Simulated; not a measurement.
# ZnWO6Sr2, PBE: a self-consistent calculation at fixed positions

Program: an electronic-structure code (development build), plane waves with its own PAW datasets. The cell matches entry 1541623 of the Crystallography Open Database, at 1.007 times its volume per atom.

## Input

Lengths are in Å, energies in eV and positions fractional. Keys for the starting density, mixing and convergence are left out.

```yaml
crystal:
  lattice:
    - [0.0, 3.987744, 3.987744]
    - [3.987744, 0.0, 3.987744]
    - [3.987744, 3.987744, 0.0]
  atoms:
    - { symbol: Zn, position: [0.5, 0.5, 0.5] }
    - { symbol: W, position: [0.0, 0.0, 0.0] }
    - { symbol: O, position: [0.725, 0.275, 0.275] }
    - { symbol: O, position: [0.275, 0.725, 0.275] }
    - { symbol: O, position: [0.275, 0.725, 0.725] }
    - { symbol: O, position: [0.725, 0.275, 0.725] }
    - { symbol: O, position: [0.275, 0.275, 0.725] }
    - { symbol: O, position: [0.725, 0.725, 0.275] }
    - { symbol: Sr, position: [0.25, 0.25, 0.25] }
    - { symbol: Sr, position: [0.75, 0.75, 0.75] }
kpoints:
  mp_grid: { grid: [4, 4, 4], shift: [0.0, 0.0, 0.0] }
magnetization:
  spin_polarized: false
scf:
  occupations: { method: fermi_dirac }
  lower_state_search: "off"
hamiltonian:
  pseudopotentials: { kind: paw }
  xc: pbe
basis:
  ecutwfc: 420
```

## Result

- Free energy: -24198.6499 eV per cell, -2419.8650 eV per atom (its zero depends on the PAW datasets)
- Energy extrapolated to zero smearing: -24198.6062 eV per cell
- Valence electrons: 82
- k-points at the start of the run: 8
- Spin: not polarised

Electrons near each atom are the smooth valence density's integral over a sphere (radii in Å: Zn 1.40, W 1.40, O 0.95, Sr 1.40). The spheres may overlap, only waves up to 11 Å⁻¹ are summed, and the values aren't ionic charges.

| Atom | Electrons |
|---|---|
| Zn 1 | 14.25 |
| W 2 | 12.03 |
| O 3 | 5.66 |
| O 4 | 5.66 |
| O 5 | 5.66 |
| O 6 | 5.66 |
| O 7 | 5.66 |
| O 8 | 5.66 |
| Sr 9 | 8.02 |
| Sr 10 | 8.02 |

Long-wave Fourier components of the smooth valence density, as its integral over the cell times exp(-iG·r), in electrons:

| h k l | d, Å | Re | Im |
|---|---|---|---|
| 0 1 0 | 4.605 | -4.94 | 0.00 |
| 1 0 0 | 4.605 | -4.94 | 0.00 |
| 0 0 1 | 4.605 | -4.94 | 0.00 |
| 1 1 1 | 4.605 | -4.94 | 0.00 |
| 1 1 0 | 3.988 | 17.2 | 0.00 |
| 0 1 1 | 3.988 | 17.2 | 0.00 |
| 1 0 1 | 3.988 | 17.2 | 0.00 |
| 1 -1 0 | 2.820 | 15.5 | 0.00 |
| 0 1 -1 | 2.820 | 15.5 | 0.00 |
| 1 0 -1 | 2.820 | 15.5 | 0.00 |
| 1 2 1 | 2.820 | 15.5 | 0.00 |
| 2 1 1 | 2.820 | 15.5 | 0.00 |
| 1 1 2 | 2.820 | 15.5 | 0.00 |
| 0 2 1 | 2.405 | -0.95 | 0.00 |

This state isn't known to be the ground state.
